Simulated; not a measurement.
# F4Cu4O4H4, r2SCAN: a self-consistent calculation at fixed positions

Program: an electronic-structure code (development build), plane waves with its own PAW datasets. The cell is strained, with displaced atoms. It was generated, and needn't be a real material.

## Input

Lengths are in Å, energies in eV and positions fractional. Keys for the starting density, mixing and convergence are left out.

```yaml
crystal:
  lattice:
    - [5.305447, 0.008899, -0.037887]
    - [0.010704, 6.2825, 0.021792]
    - [-2.009473, 0.01266, 4.728101]
  atoms:
    - { symbol: F, position: [0.379936, 0.38161, 0.744919] }
    - { symbol: F, position: [0.126638, 0.88261, 0.255352] }
    - { symbol: F, position: [0.626937, 0.615724, 0.261073] }
    - { symbol: F, position: [0.868758, 0.104266, 0.740736] }
    - { symbol: Cu, position: [0.252127, 0.115381, 0.983159] }
    - { symbol: Cu, position: [0.244114, 0.625986, 0.01153] }
    - { symbol: Cu, position: [0.743036, 0.879664, 0.00575] }
    - { symbol: Cu, position: [0.764864, 0.368266, 0.992294] }
    - { symbol: O, position: [0.161599, 0.362283, 0.178039] }
    - { symbol: O, position: [0.342683, 0.870477, 0.829693] }
    - { symbol: O, position: [0.830531, 0.637339, 0.815032] }
    - { symbol: O, position: [0.653441, 0.139021, 0.171145] }
    - { symbol: H, position: [0.214769, 0.371797, 0.3808] }
    - { symbol: H, position: [0.293662, 0.86811, 0.60107] }
    - { symbol: H, position: [0.796529, 0.629483, 0.620095] }
    - { symbol: H, position: [0.713859, 0.130922, 0.384764] }
kpoints:
  mp_grid: { grid: [4, 3, 4], shift: [0.5, 0.0, 0.0] }
magnetization:
  spin_polarized: false
scf:
  occupations: { method: gaussian, width: 0.1069 }
  lower_state_search: "off"
hamiltonian:
  pseudopotentials: { kind: paw }
  xc: r2scan
basis:
  ecutwfc: 500
```

## Result

- Free energy: -32098.8142 eV per cell, -2006.1759 eV per atom (its zero depends on the PAW datasets)
- Energy extrapolated to zero smearing: -32098.7904 eV per cell
- Valence electrons: 132
- k-points at the start of the run: 24
- Spin: not polarised

Electrons near each atom are the smooth valence density's integral over a sphere (radii in Å: F 0.96, Cu 1.40, O 0.95, H 0.66). The spheres may overlap, only waves up to 11 Å⁻¹ are summed, and the values aren't ionic charges.

| Atom | Electrons |
|---|---|
| F 1 | 6.71 |
| F 2 | 6.72 |
| F 3 | 6.72 |
| F 4 | 6.73 |
| Cu 5 | 19.04 |
| Cu 6 | 18.85 |
| Cu 7 | 18.96 |
| Cu 8 | 18.99 |
| O 9 | 5.89 |
| O 10 | 5.81 |
| O 11 | 5.90 |
| O 12 | 5.86 |
| H 13 | 1.05 |
| H 14 | 0.76 |
| H 15 | 1.11 |
| H 16 | 0.93 |

Long-wave Fourier components of the smooth valence density, as its integral over the cell times exp(-iG·r), in electrons:

| h k l | d, Å | Re | Im |
|---|---|---|---|
| 0 1 0 | 6.282 | 2.14 | 0.09 |
| 1 0 0 | 4.868 | 0.32 | 0.33 |
| 0 0 1 | 4.713 | 72.9 | 0.80 |
| 1 0 -1 | 4.363 | 1.29 | -0.08 |
| 1 1 0 | 3.859 | 4.38 | -0.48 |
| 1 -1 0 | 3.837 | 2.30 | 0.39 |
| 0 1 1 | 3.783 | 5.98 | 1.26 |
| 0 1 -1 | 3.758 | -2.07 | -1.89 |
| 1 -1 -1 | 3.585 | -8.33 | -0.53 |
| 1 1 -1 | 3.581 | -4.41 | 0.39 |
| 0 2 0 | 3.141 | 1.68 | 0.24 |
| 1 0 1 | 2.864 | 0.11 | -0.63 |
| 1 2 0 | 2.646 | -24.4 | -0.91 |
| 1 -2 0 | 2.632 | 24.8 | -2.03 |

This state isn't known to be the ground state.
